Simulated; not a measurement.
# Mg2Na2As, a composed functional: a self-consistent calculation at fixed positions

Program: an electronic-structure code (development build), plane waves with its own PAW datasets. The cell is a crystal's, with a point defect. It was generated, and needn't be a real material.

## Input

Lengths are in Å, energies in eV and positions fractional. Keys for the starting density, mixing and convergence are left out.

```yaml
crystal:
  lattice:
    - [4.404337, -0.009544, 0.000716]
    - [-0.009544, 4.431661, 0.011784]
    - [0.001156, 0.019022, 7.139825]
  atoms:
    - { symbol: Mg, position: [0.010814, 0.989828, 0.019247] }
    - { symbol: Mg, position: [0.522124, 0.517516, 0.952598] }
    - { symbol: Na, position: [0.450132, 0.018277, 0.650637] }
    - { symbol: Na, position: [0.102142, 0.583415, 0.31456] }
    - { symbol: As, position: [0.035589, 0.530526, 0.729957] }
kpoints:
  mp_grid: { grid: [4, 4, 3], shift: [0.0, 0.0, 0.5] }
magnetization:
  spin_polarized: false
scf:
  occupations: { method: fermi_dirac, width: 0.0135 }
  lower_state_search: "off"
hamiltonian:
  pseudopotentials: { kind: paw }
  xc: { exchange: r2scan, correlation: pbe }
basis:
  ecutwfc: 500
```

## Result

- Free energy: -11694.8819 eV per cell, -2338.9764 eV per atom (its zero depends on the PAW datasets)
- Energy extrapolated to zero smearing: -11694.8812 eV per cell
- Valence electrons: 53
- k-points at the start of the run: 26
- Spin: not polarised

Electrons near each atom are the smooth valence density's integral over a sphere (radii in Å: Mg 1.40, Na 1.40, As 1.40). The spheres may overlap, only waves up to 11 Å⁻¹ are summed, and the values aren't ionic charges.

| Atom | Electrons |
|---|---|
| Mg 1 | 8.79 |
| Mg 2 | 8.87 |
| Na 3 | 8.24 |
| Na 4 | 8.26 |
| As 5 | 14.10 |

Long-wave Fourier components of the smooth valence density, as its integral over the cell times exp(-iG·r), in electrons:

| h k l | d, Å | Re | Im |
|---|---|---|---|
| 0 0 1 | 7.140 | 8.01 | 14.5 |
| 0 1 0 | 4.432 | -11.2 | 6.73 |
| 1 0 0 | 4.404 | 11.1 | -9.01 |
| 0 1 1 | 3.774 | 1.64 | -2.91 |
| 0 1 -1 | 3.756 | -1.51 | 3.12 |
| 1 0 1 | 3.749 | 0.63 | 1.05 |
| 1 0 -1 | 3.748 | 0.48 | 6.55 |
| 0 0 2 | 3.570 | -4.57 | -2.15 |
| 1 -1 0 | 3.131 | -8.97 | -2.83 |
| 1 1 0 | 3.117 | -4.66 | 7.26 |
| 1 -1 -1 | 2.871 | 18.1 | 7.45 |
| 1 -1 1 | 2.864 | 23.1 | -7.15 |
| 1 1 1 | 2.861 | 22.2 | -14.3 |
| 1 1 -1 | 2.853 | 15.9 | 6.68 |

This state isn't known to be the ground state.
